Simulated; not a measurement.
# Ge2H8, a composed functional: a self-consistent calculation at fixed positions

Program: an electronic-structure code (development build), plane waves with its own PAW datasets. The cell is a slab in vacuum. It was generated, and needn't be a real material.

## Input

Lengths are in Å, energies in eV and positions fractional. Keys for the starting density, mixing and convergence are left out.

```yaml
crystal:
  lattice:
    - [7.441883, 0.0, 0.0]
    - [-0.57105, -4.714432, 0.0]
    - [0.0, 0.0, 10.913114]
  atoms:
    - { symbol: Ge, position: [0.777793, 0.6082, 0.137807] }
    - { symbol: Ge, position: [0.32341, 0.020386, 0.193933] }
    - { symbol: H, position: [0.866076, 0.250736, 0.166292] }
    - { symbol: H, position: [0.799375, 0.742281, 0.274061] }
    - { symbol: H, position: [0.26628, 0.379965, 0.184268] }
    - { symbol: H, position: [0.307238, 0.884552, 0.049548] }
    - { symbol: H, position: [0.62111, 0.569335, 0.086387] }
    - { symbol: H, position: [0.92231, 0.799102, 0.072973] }
    - { symbol: H, position: [0.542242, 0.104547, 0.237568] }
    - { symbol: H, position: [0.187901, 0.916841, 0.275517] }
kpoints:
  mp_grid: { grid: [3, 4, 1], shift: [0.5, 0.5, 0.0] }
magnetization:
  spin_polarized: false
scf:
  occupations: { method: fermi_dirac }
  lower_state_search: "off"
hamiltonian:
  pseudopotentials: { kind: paw }
  xc: { exchange: { slater: 0.16, pbe: 0.84 }, correlation: lyp }
basis:
  ecutwfc: 420
```

## Result

- Free energy: -8674.9953 eV per cell, -867.4995 eV per atom (its zero depends on the PAW datasets)
- Energy extrapolated to zero smearing: -8674.9953 eV per cell
- Valence electrons: 36
- k-points at the start of the run: 6
- Spin: not polarised

Electrons near each atom are the smooth valence density's integral over a sphere (radii in Å: Ge 1.40, H 0.66). The spheres may overlap, only waves up to 11 Å⁻¹ are summed, and the values aren't ionic charges.

| Atom | Electrons |
|---|---|
| Ge 1 | 13.54 |
| Ge 2 | 13.24 |
| H 3 | 0.56 |
| H 4 | 0.64 |
| H 5 | 0.60 |
| H 6 | 0.60 |
| H 7 | 0.88 |
| H 8 | 0.71 |
| H 9 | 0.61 |
| H 10 | 0.77 |

Long-wave Fourier components of the smooth valence density, as its integral over the cell times exp(-iG·r), in electrons:

| h k l | d, Å | Re | Im |
|---|---|---|---|
| 0 0 1 | 10.913 | 16.7 | -28.8 |
| 1 0 0 | 7.388 | -3.35 | 1.40 |
| 1 0 1 | 6.118 | -1.35 | 7.60 |
| 1 0 -1 | 6.118 | 0.31 | 0.74 |
| 0 0 2 | 5.457 | -13.2 | -23.0 |
| 0 1 0 | 4.714 | 3.28 | 6.81 |
| 1 0 2 | 4.389 | 8.31 | 7.16 |
| 1 0 -2 | 4.389 | -1.27 | 4.53 |
| 0 1 1 | 4.328 | 2.21 | 0.29 |
| 0 1 -1 | 4.328 | -6.18 | 9.17 |
| 1 -1 0 | 4.210 | 2.35 | -22.0 |
| 1 -1 1 | 3.928 | -15.4 | -11.3 |
| 1 -1 -1 | 3.928 | 20.4 | -9.17 |
| 1 1 0 | 3.774 | -14.3 | -16.3 |

This state isn't known to be the ground state.
